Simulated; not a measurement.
# Sn3NiHf, ωPBEh: a self-consistent calculation at fixed positions

Program: an electronic-structure code (development build), plane waves with its own PAW datasets. The cell is a known structure type with other elements put in, at an estimated volume. It was generated, and needn't be a real material.

## Input

Lengths are in Å, energies in eV and positions fractional. Keys for the starting density, mixing and convergence are left out.

```yaml
crystal:
  lattice:
    - [0.0, 4.546673, 0.0]
    - [4.546673, 0.0, 0.0]
    - [2.273336, 2.273336, -5.218122]
  atoms:
    - { symbol: Sn, position: [0.75, 0.25, 0.5] }
    - { symbol: Sn, position: [0.25, 0.75, 0.5] }
    - { symbol: Sn, position: [0.429, 0.429, 0.142] }
    - { symbol: Ni, position: [0.659, 0.659, 0.682] }
    - { symbol: Hf, position: [0.0, 0.0, 0.0] }
kpoints:
  mp_grid: { grid: [3, 3, 2], shift: [0, 0, 0] }
magnetization:
  spin_polarized: false
scf:
  occupations: { method: fermi_dirac }
hamiltonian:
  pseudopotentials: { kind: paw }
  xc: wpbeh
basis:
  ecutwfc: 420
```

## Result

The hybrid ran on the mesh above. Its free energy and density were then corrected to a 4×4×4 mesh, by adding the change that a PBE run showed between the two meshes.

- Free energy: -39624.9144 eV per cell, -7924.9829 eV per atom (its zero depends on the PAW datasets)
- Valence electrons: 86
- k-points at the start of the run: 8
- Spin: not polarised

Electrons near each atom are the smooth valence density's integral over a sphere (radii in Å: Sn 1.40, Ni 1.38, Hf 1.40). The spheres may overlap, only waves up to 11 Å⁻¹ are summed, and the values aren't ionic charges.

| Atom | Electrons |
|---|---|
| Sn 1 | 12.37 |
| Sn 2 | 12.37 |
| Sn 3 | 12.44 |
| Ni 4 | 18.06 |
| Hf 5 | 23.56 |

Long-wave Fourier components of the smooth valence density, as its integral over the cell times exp(-iG·r), in electrons:

| h k l | d, Å | Re | Im |
|---|---|---|---|
| 0 0 1 | 5.218 | -0.18 | 6.02 |
| 0 1 0 | 4.168 | 2.81 | 8.63 |
| 0 1 1 | 4.168 | 2.81 | -8.64 |
| 1 0 0 | 4.168 | 2.81 | 8.63 |
| 1 0 1 | 4.168 | 2.81 | -8.64 |
| 1 1 1 | 3.215 | 23.5 | 0.00 |
| 1 -1 0 | 3.215 | 23.5 | 0.00 |
| 0 1 2 | 2.763 | 27.5 | 5.47 |
| 0 1 -1 | 2.763 | 27.5 | -5.47 |
| 1 0 2 | 2.763 | 27.5 | 5.47 |
| 1 0 -1 | 2.763 | 27.5 | -5.47 |
| 1 1 0 | 2.737 | 30.4 | -6.08 |
| 1 1 2 | 2.737 | 30.4 | 6.08 |
| 1 -1 1 | 2.737 | 30.4 | 6.08 |

This state isn't known to be the ground state.
